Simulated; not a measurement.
# YS, PBE: a self-consistent calculation at fixed positions

Program: an electronic-structure code (development build), plane waves with its own PAW datasets. The cell is a known structure type with other elements put in, at an estimated volume. It was generated, and needn't be a real material.

## Input

Lengths are in Å, energies in eV and positions fractional. Keys for the starting density, mixing and convergence are left out.

```yaml
crystal:
  lattice:
    - [0.0, 2.818441, 2.818441]
    - [2.818441, 0.0, 2.818441]
    - [2.818441, 2.818441, 0.0]
  atoms:
    - { symbol: "Y", position: [0.0, 0.0, 0.0] }
    - { symbol: S, position: [0.5, 0.5, 0.5] }
kpoints:
  mp_grid: { grid: [6, 6, 6], shift: [0.0, 0.0, 0.0] }
magnetization:
  spin_polarized: false
scf:
  occupations: { method: fermi_dirac }
  lower_state_search: "off"
hamiltonian:
  pseudopotentials: { kind: paw }
  xc: pbe
basis:
  ecutwfc: 420
```

## Result

- Free energy: -4754.7858 eV per cell, -2377.3929 eV per atom (its zero depends on the PAW datasets)
- Energy extrapolated to zero smearing: -4754.7761 eV per cell
- Valence electrons: 17
- k-points at the start of the run: 16
- Spin: not polarised

Electrons near each atom are the smooth valence density's integral over a sphere (radii in Å: Y 1.40, S 1.32). The spheres may overlap, only waves up to 11 Å⁻¹ are summed, and the values aren't ionic charges.

| Atom | Electrons |
|---|---|
| Y 1 | 8.89 |
| S 2 | 5.45 |

Long-wave Fourier components of the smooth valence density, as its integral over the cell times exp(-iG·r), in electrons:

| h k l | d, Å | Re | Im |
|---|---|---|---|
| 0 0 1 | 3.255 | 2.70 | 0.00 |
| 0 1 0 | 3.255 | 2.70 | 0.00 |
| 1 0 0 | 3.255 | 2.70 | 0.00 |
| 1 1 1 | 3.255 | 2.70 | 0.00 |
| 0 1 1 | 2.818 | 7.21 | 0.00 |
| 1 0 1 | 2.818 | 7.21 | 0.00 |
| 1 1 0 | 2.818 | 7.21 | 0.00 |
| 0 1 -1 | 1.993 | 3.60 | 0.00 |
| 1 0 -1 | 1.993 | 3.60 | 0.00 |
| 1 1 2 | 1.993 | 3.60 | 0.00 |
| 1 2 1 | 1.993 | 3.60 | 0.00 |
| 1 -1 0 | 1.993 | 3.60 | 0.00 |
| 2 1 1 | 1.993 | 3.60 | 0.00 |
| 0 1 2 | 1.700 | 1.71 | 0.00 |

This state isn't known to be the ground state.
